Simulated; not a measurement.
# F6CdHf, PBEsol: a self-consistent calculation at fixed positions

Program: an electronic-structure code (development build), plane waves with its own PAW datasets. The cell is a known structure type with other elements put in, at an estimated volume. It was generated, and needn't be a real material.

## Input

Lengths are in Å, energies in eV and positions fractional. Keys for the starting density, mixing and convergence are left out.

```yaml
crystal:
  lattice:
    - [0.0, 4.209968, 4.209968]
    - [4.209968, 0.0, 4.209968]
    - [4.209968, 4.209968, 0.0]
  atoms:
    - { symbol: F, position: [0.24491, 0.24491, 0.75509] }
    - { symbol: F, position: [0.75509, 0.75509, 0.24491] }
    - { symbol: F, position: [0.75509, 0.24491, 0.24491] }
    - { symbol: F, position: [0.24491, 0.75509, 0.75509] }
    - { symbol: F, position: [0.24491, 0.75509, 0.24491] }
    - { symbol: F, position: [0.75509, 0.24491, 0.75509] }
    - { symbol: Cd, position: [0.5, 0.5, 0.5] }
    - { symbol: Hf, position: [0.0, 0.0, 0.0] }
kpoints:
  mp_grid: { grid: [4, 4, 4], shift: [0.0, 0.0, 0.0] }
magnetization:
  spin_polarized: false
scf:
  occupations: { method: fermi_dirac }
  lower_state_search: "off"
hamiltonian:
  pseudopotentials: { kind: paw }
  xc: pbesol
basis:
  ecutwfc: 420
```

## Result

- Free energy: -28592.9276 eV per cell, -3574.1160 eV per atom (its zero depends on the PAW datasets)
- Energy extrapolated to zero smearing: -28592.9276 eV per cell
- Valence electrons: 88
- k-points at the start of the run: 8
- Spin: not polarised

Electrons near each atom are the smooth valence density's integral over a sphere (radii in Å: F 0.96, Cd 1.40, Hf 1.40). The spheres may overlap, only waves up to 11 Å⁻¹ are summed, and the values aren't ionic charges.

| Atom | Electrons |
|---|---|
| F 1 | 6.72 |
| F 2 | 6.72 |
| F 3 | 6.72 |
| F 4 | 6.72 |
| F 5 | 6.72 |
| F 6 | 6.72 |
| Cd 7 | 18.82 |
| Hf 8 | 24.13 |

Long-wave Fourier components of the smooth valence density, as the integral over the cell of the density times exp(-iG·r), in electrons:

| h k l | d, Å | Re | Im |
|---|---|---|---|
| 0 0 1 | 4.861 | 5.98 | 0.00 |
| 0 1 0 | 4.861 | 5.98 | 0.00 |
| 1 0 0 | 4.861 | 5.98 | 0.00 |
| 1 1 1 | 4.861 | 5.98 | 0.00 |
| 0 1 1 | 4.210 | 48.7 | 0.00 |
| 1 0 1 | 4.210 | 48.7 | 0.00 |
| 1 1 0 | 4.210 | 48.7 | 0.00 |
| 0 1 -1 | 2.977 | 19.6 | 0.00 |
| 1 0 -1 | 2.977 | 19.6 | 0.00 |
| 1 1 2 | 2.977 | 19.6 | 0.00 |
| 1 2 1 | 2.977 | 19.6 | 0.00 |
| 1 -1 0 | 2.977 | 19.6 | 0.00 |
| 2 1 1 | 2.977 | 19.6 | 0.00 |
| 0 1 2 | 2.539 | 3.13 | 0.00 |

This state isn't known to be the ground state.
